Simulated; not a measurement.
# PtF3N, r2SCAN with spin-orbit coupling: a self-consistent calculation at fixed positions

Program: an electronic-structure code (development build), plane waves with its own PAW datasets. The cell is a known structure type with other elements put in, at an estimated volume. It was generated, and needn't be a real material.

## Input

Lengths are in Å, energies in eV and positions fractional. Keys for the starting density, mixing and convergence are left out.

```yaml
crystal:
  lattice:
    - [3.751424, 0.0, 0.0]
    - [0.0, 3.751424, 0.0]
    - [0.0, 0.0, 3.751424]
  atoms:
    - { symbol: Pt, position: [0.0, 0.0, 0.0] }
    - { symbol: F, position: [0.0, 0.5, 0.5] }
    - { symbol: F, position: [0.5, 0.0, 0.5] }
    - { symbol: F, position: [0.5, 0.5, 0.0] }
    - { symbol: "N", position: [0.5, 0.5, 0.5] }
kpoints:
  mp_grid: { grid: [5, 5, 5], shift: [0.0, 0.0, 0.0] }
magnetization:
  noncollinear: true
  spin_orbit: true
scf:
  occupations: { method: fermi_dirac }
hamiltonian:
  pseudopotentials: { kind: paw_fr }
  xc: r2scan
basis:
  ecutwfc: 500
```

## Result

- Free energy: -15311.9378 eV per cell, -3062.3876 eV per atom (its zero depends on the PAW datasets)
- Energy extrapolated to zero smearing: -15311.7854 eV per cell
- Valence electrons: 44
- k-points at the start of the run: 10
- Spin: spinor wavefunctions, with every site's spin moment under 0.01 μB

Electrons near each atom are the smooth valence density's integral over a sphere (radii in Å: Pt 1.40, F 0.96, N 1.02). The spheres may overlap, only waves up to 11 Å⁻¹ are summed, and the values aren't ionic charges.

| Atom | Electrons |
|---|---|
| Pt 1 | 16.33 |
| F 2 | 6.62 |
| F 3 | 6.62 |
| F 4 | 6.62 |
| N 5 | 4.22 |

Long-wave Fourier components of the smooth valence density, as its integral over the cell times exp(-iG·r), in electrons:

| h k l | d, Å | Re | Im |
|---|---|---|---|
| 0 0 1 | 3.751 | 3.27 | 0.00 |
| 0 1 0 | 3.751 | 3.27 | 0.00 |
| 1 0 0 | 3.751 | 3.27 | 0.00 |
| 0 1 1 | 2.653 | 7.30 | 0.00 |
| 0 1 -1 | 2.653 | 7.30 | 0.00 |
| 1 0 1 | 2.653 | 7.30 | 0.00 |
| 1 0 -1 | 2.653 | 7.30 | 0.00 |
| 1 1 0 | 2.653 | 7.30 | 0.00 |
| 1 -1 0 | 2.653 | 7.30 | 0.00 |
| 1 1 1 | 2.166 | 18.1 | 0.00 |
| 1 1 -1 | 2.166 | 18.1 | 0.00 |
| 1 -1 1 | 2.166 | 18.1 | 0.00 |
| 1 -1 -1 | 2.166 | 18.1 | 0.00 |
| 0 0 2 | 1.876 | 18.5 | 0.00 |

A later search on this cell and these settings reached a state 113 meV per atom lower, so the state above isn't the ground state.
